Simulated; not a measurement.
# Ge2Co3S2, PBEsol +U: a self-consistent calculation at fixed positions

Program: an electronic-structure code (development build), plane waves with its own PAW datasets. The cell is a known structure type with other elements put in, at an estimated volume. It was generated, and needn't be a real material.

## Input

Lengths are in Å, energies in eV and positions fractional. Keys for the starting density, mixing and convergence are left out.

```yaml
crystal:
  lattice:
    - [0.0, -2.931885, 4.211196]
    - [2.483386, -1.55843, -4.211196]
    - [2.817861, 1.55843, 4.211196]
  atoms:
    - { symbol: Ge, position: [0.0, 0.0, 0.0] }
    - { symbol: Co, position: [0.0, 0.5, 0.5] }
    - { symbol: Co, position: [0.5, 0.0, 0.5] }
    - { symbol: Co, position: [0.0, 0.0, 0.5] }
    - { symbol: S, position: [0.721, 0.279, 0.837] }
    - { symbol: S, position: [0.279, 0.721, 0.163] }
    - { symbol: Ge, position: [0.5, 0.5, 0.5] }
kpoints:
  mp_grid: { grid: [4, 4, 4], shift: [0.0, 0.0, 0.5] }
magnetization:
  spin_polarized: true
scf:
  occupations: { method: fermi_dirac }
hamiltonian:
  pseudopotentials: { kind: paw }
  xc: pbesol
  hubbard:
    projectors: all-electron-ortho-atomic
    sites: [{ species: Co, l: d, u_eff: 6.33 }]
    double_counting: amf
basis:
  ecutwfc: 420
```

## Result

- Free energy: -25561.3203 eV per cell, -3651.6172 eV per atom (its zero depends on the PAW datasets)
- Energy extrapolated to zero smearing: -25561.2876 eV per cell
- Valence electrons: 91
- k-points at the start of the run: 32 (the crystal's symmetry wasn't imposed)
- Spin: collinear
- Total spin moment of the cell: about -1.4 μB

Electrons near each atom are the smooth valence density's integral over a sphere (radii in Å: Ge 1.40, Co 1.39, S 1.32). The spheres may overlap, only waves up to 11 Å⁻¹ are summed, and the values aren't ionic charges. The spin moments are the program's own, from other spheres that don't overlap.

| Atom | Electrons | Spin moment, μB |
|---|---|---|
| Ge 1 | 12.78 | 0.07 |
| Co 2 | 17.33 | -0.32 |
| Co 3 | 17.33 | -0.32 |
| Co 4 | 17.33 | -0.32 |
| S 5 | 5.83 | -0.07 |
| S 6 | 5.83 | -0.07 |
| Ge 7 | 12.94 | -0.04 |

Long-wave Fourier components of the smooth valence density, as its integral over the cell times exp(-iG·r), in electrons:

| h k l | d, Å | Re | Im |
|---|---|---|---|
| 0 0 1 | 4.396 | -39.5 | 0.00 |
| 1 0 0 | 4.211 | 12.9 | 0.00 |
| 0 1 0 | 4.211 | 12.9 | 0.00 |
| 1 -1 1 | 4.211 | 12.9 | 0.00 |
| 0 1 -1 | 3.685 | 1.08 | 0.00 |
| 1 0 1 | 3.685 | 1.08 | 0.00 |
| 1 -1 0 | 3.685 | 1.08 | 0.00 |
| 1 0 -1 | 2.648 | 9.21 | 0.00 |
| 0 1 1 | 2.648 | 9.21 | 0.00 |
| 1 -1 2 | 2.648 | 9.21 | 0.00 |
| 1 1 0 | 2.566 | 9.69 | 0.00 |
| 2 -1 1 | 2.566 | 9.69 | 0.00 |
| 1 -2 1 | 2.566 | 9.68 | 0.00 |
| 0 1 -2 | 2.268 | 8.37 | 0.00 |

This state isn't known to be the ground state.
